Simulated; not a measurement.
# La3As4, PBE0: a self-consistent calculation at fixed positions

Program: an electronic-structure code (development build), plane waves with its own PAW datasets. The cell is a crystal's, with a point defect. It was generated, and needn't be a real material.

## Input

Lengths are in Å, energies in eV and positions fractional. Keys for the starting density, mixing and convergence are left out.

```yaml
crystal:
  lattice:
    - [-5.885481, -0.044446, -0.057941]
    - [0.057941, -0.071183, 5.996149]
    - [2.958216, 5.956738, -3.040287]
  atoms:
    - { symbol: La, position: [0.532651, 0.526485, 0.031032] }
    - { symbol: La, position: [0.732937, 0.262918, 0.510531] }
    - { symbol: La, position: [0.236635, 0.726146, 0.467988] }
    - { symbol: As, position: [0.739624, 0.718181, 0.51466] }
    - { symbol: As, position: [0.248436, 0.231357, 0.496957] }
    - { symbol: As, position: [0.038532, 0.507761, 0.005288] }
    - { symbol: As, position: [0.534048, 0.008451, 0.047102] }
kpoints:
  mp_grid: { grid: [2, 2, 2], shift: [0, 0, 0] }
magnetization:
  spin_polarized: false
scf:
  occupations: { method: fermi_dirac }
hamiltonian:
  pseudopotentials: { kind: paw }
  xc: pbe0
basis:
  ecutwfc: 420
```

## Result

The hybrid ran on the mesh above. Its free energy and density were then corrected to a 4×4×3 mesh, by adding the change that a PBE run showed between the two meshes.

- Free energy: -38194.3773 eV per cell, -5456.3396 eV per atom (its zero depends on the PAW datasets)
- Valence electrons: 93
- k-points at the start of the run: 8
- Spin: not polarised

Electrons near each atom are the smooth valence density's integral over a sphere (radii in Å: La 1.40, As 1.40). The spheres may overlap, only waves up to 11 Å⁻¹ are summed, and the values aren't ionic charges.

| Atom | Electrons |
|---|---|
| La 1 | 8.24 |
| La 2 | 8.32 |
| La 3 | 8.23 |
| As 4 | 14.23 |
| As 5 | 14.12 |
| As 6 | 14.13 |
| As 7 | 13.96 |

Long-wave Fourier components of the smooth valence density, as its integral over the cell times exp(-iG·r), in electrons:

| h k l | d, Å | Re | Im |
|---|---|---|---|
| 0 0 1 | 5.897 | -8.67 | -6.06 |
| 0 1 -1 | 5.396 | -5.80 | 3.66 |
| 1 0 -1 | 5.298 | -3.33 | -3.59 |
| 0 1 0 | 5.292 | -10.3 | 0.95 |
| 1 0 0 | 5.233 | -8.28 | 1.12 |
| 1 -1 0 | 4.241 | -5.84 | 0.36 |
| 1 1 -1 | 4.158 | -6.55 | 6.46 |
| 1 -1 1 | 3.453 | -27.6 | 10.9 |
| 1 1 -2 | 3.443 | -27.3 | -6.80 |
| 1 -1 -1 | 3.433 | -29.2 | 2.85 |
| 1 1 0 | 3.355 | -28.1 | 1.22 |
| 0 1 -2 | 3.324 | -7.88 | 3.35 |
| 1 0 -2 | 3.292 | -9.28 | -6.84 |
| 0 1 1 | 3.252 | -2.88 | -0.91 |

This state isn't known to be the ground state.
